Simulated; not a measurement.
# Ru3DyB2, a composed functional: a self-consistent calculation at fixed positions

Program: an electronic-structure code (development build), plane waves with its own PAW datasets. The cell is a known structure type with other elements put in, at an estimated volume. It was generated, and needn't be a real material.

## Input

Lengths are in Å, energies in eV and positions fractional. Keys for the starting density, mixing and convergence are left out.

```yaml
crystal:
  lattice:
    - [2.744449, 4.75352, 0.0]
    - [-2.744449, 4.75352, 0.0]
    - [0.0, 0.0, 3.027387]
  atoms:
    - { symbol: Ru, position: [0.5, 0.5, 0.5] }
    - { symbol: Ru, position: [0.5, 0.0, 0.5] }
    - { symbol: Ru, position: [0.0, 0.5, 0.5] }
    - { symbol: Dy, position: [0.0, 0.0, 0.0] }
    - { symbol: B, position: [0.3333, 0.3334, 0.0] }
    - { symbol: B, position: [0.6666, 0.6667, 0.0] }
kpoints:
  mp_grid: { grid: [2, 2, 4], shift: [0, 0, 0] }
magnetization:
  spin_polarized: false
scf:
  occupations: { method: fermi_dirac }
hamiltonian:
  pseudopotentials: { kind: paw }
  xc:
    exchange: pbe
    correlation: pbe
    exx: { coeff: 0.243, omega: 0.301 }
basis:
  ecutwfc: 420
```

## Result

The hybrid ran on the mesh above. Its free energy and density were then corrected to a 4×4×6 mesh, by adding the change that a PBE run showed between the two meshes.

- Free energy: -28556.0249 eV per cell, -4759.3375 eV per atom (its zero depends on the PAW datasets)
- Valence electrons: 74
- Spin: not polarised

Electrons near each atom are the smooth valence density's integral over a sphere (radii in Å: Ru 1.40, Dy 1.40, B 1.15). The spheres may overlap, only waves up to 11 Å⁻¹ are summed, and the values aren't ionic charges.

| Atom | Electrons |
|---|---|
| Ru 1 | 15.54 |
| Ru 2 | 15.55 |
| Ru 3 | 15.54 |
| Dy 4 | 17.92 |
| B 5 | 3.14 |
| B 6 | 3.14 |

Long-wave Fourier components of the smooth valence density, as its integral over the cell times exp(-iG·r), in electrons:

| h k l | d, Å | Re | Im |
|---|---|---|---|
| 0 1 0 | 4.753 | 1.03 | 0.00 |
| 1 0 0 | 4.753 | 1.03 | 0.00 |
| 1 1 0 | 4.753 | 1.03 | 0.00 |
| 0 0 1 | 3.027 | -13.7 | 0.00 |
| 1 -1 0 | 2.744 | 5.09 | 0.00 |
| 1 2 0 | 2.744 | 5.09 | 0.00 |
| 2 1 0 | 2.744 | 5.10 | 0.00 |
| 0 1 1 | 2.554 | 18.3 | 0.00 |
| 0 1 -1 | 2.554 | 18.3 | 0.00 |
| 1 0 1 | 2.554 | 18.3 | 0.00 |
| 1 0 -1 | 2.554 | 18.3 | 0.00 |
| 1 1 1 | 2.554 | 18.3 | 0.00 |
| 1 1 -1 | 2.554 | 18.3 | 0.00 |
| 0 2 0 | 2.377 | 31.7 | 0.00 |

A later search on this cell and these settings reached a lower state, so the state above isn't the ground state.
